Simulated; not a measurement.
# CrF3K, r2SCAN: a self-consistent calculation at fixed positions

Program: an electronic-structure code (development build), plane waves with its own PAW datasets. The cell is a known structure type with other elements put in, at an estimated volume. It was generated, and needn't be a real material.

## Input

Lengths are in Å, energies in eV and positions fractional. Keys for the starting density, mixing and convergence are left out.

```yaml
crystal:
  lattice:
    - [4.34161434, 0.0, 0.0]
    - [0.0, 4.34161434, 0.0]
    - [0.0, 0.0, 4.34161434]
  atoms:
    - { symbol: Cr, position: [0.0, 0.0, 0.0], spin: 3.0 }
    - { symbol: F, position: [0.5, 0.0, 0.0] }
    - { symbol: F, position: [0.0, 0.5, 0.0] }
    - { symbol: F, position: [0.0, 0.0, 0.5] }
    - { symbol: K, position: [0.5, 0.5, 0.5] }
kpoints:
  mp_grid: { grid: [4, 4, 4], shift: [0.0, 0.0, 0.0] }
magnetization:
  spin_polarized: true
scf:
  occupations: { method: fermi_dirac }
hamiltonian:
  pseudopotentials: { kind: paw }
  xc: r2scan
basis:
  ecutwfc: 500
```

## Result

- Free energy: -7359.7369 eV per cell, -1471.9474 eV per atom (its zero depends on the PAW datasets)
- Energy extrapolated to zero smearing: -7359.7101 eV per cell
- Valence electrons: 44
- k-points at the start of the run: 10
- Spin: collinear
- Total spin moment of the cell: about 4.0 μB

Electrons near each atom are the smooth valence density's integral over a sphere (radii in Å: Cr 1.40, F 0.96, K 1.40). The spheres may overlap, only waves up to 11 Å⁻¹ are summed, and the values aren't ionic charges. The spin moments are the program's own, from other spheres that don't overlap.

| Atom | Electrons | Spin moment, μB |
|---|---|---|
| Cr 1 | 12.94 | 3.36 |
| F 2 | 6.71 | 0.01 |
| F 3 | 6.71 | 0.01 |
| F 4 | 6.71 | 0.01 |
| K 5 | 7.79 | 0.00 |

Long-wave Fourier components of the smooth valence density, as its integral over the cell times exp(-iG·r), in electrons:

| h k l | d, Å | Re | Im |
|---|---|---|---|
| 0 0 1 | 4.342 | 11.0 | 0.00 |
| 0 1 0 | 4.342 | 11.0 | 0.00 |
| 1 0 0 | 4.342 | 11.0 | 0.00 |
| 0 1 1 | 3.070 | 9.01 | 0.00 |
| 0 1 -1 | 3.070 | 9.01 | 0.00 |
| 1 0 1 | 3.070 | 9.01 | 0.00 |
| 1 0 -1 | 3.070 | 9.01 | 0.00 |
| 1 1 0 | 3.070 | 9.01 | 0.00 |
| 1 -1 0 | 3.070 | 9.01 | 0.00 |
| 1 1 1 | 2.507 | -10.7 | 0.00 |
| 1 1 -1 | 2.507 | -10.7 | 0.00 |
| 1 -1 1 | 2.507 | -10.7 | 0.00 |
| 1 -1 -1 | 2.507 | -10.7 | 0.00 |
| 0 0 2 | 2.171 | 23.8 | 0.00 |

This state isn't known to be the ground state.
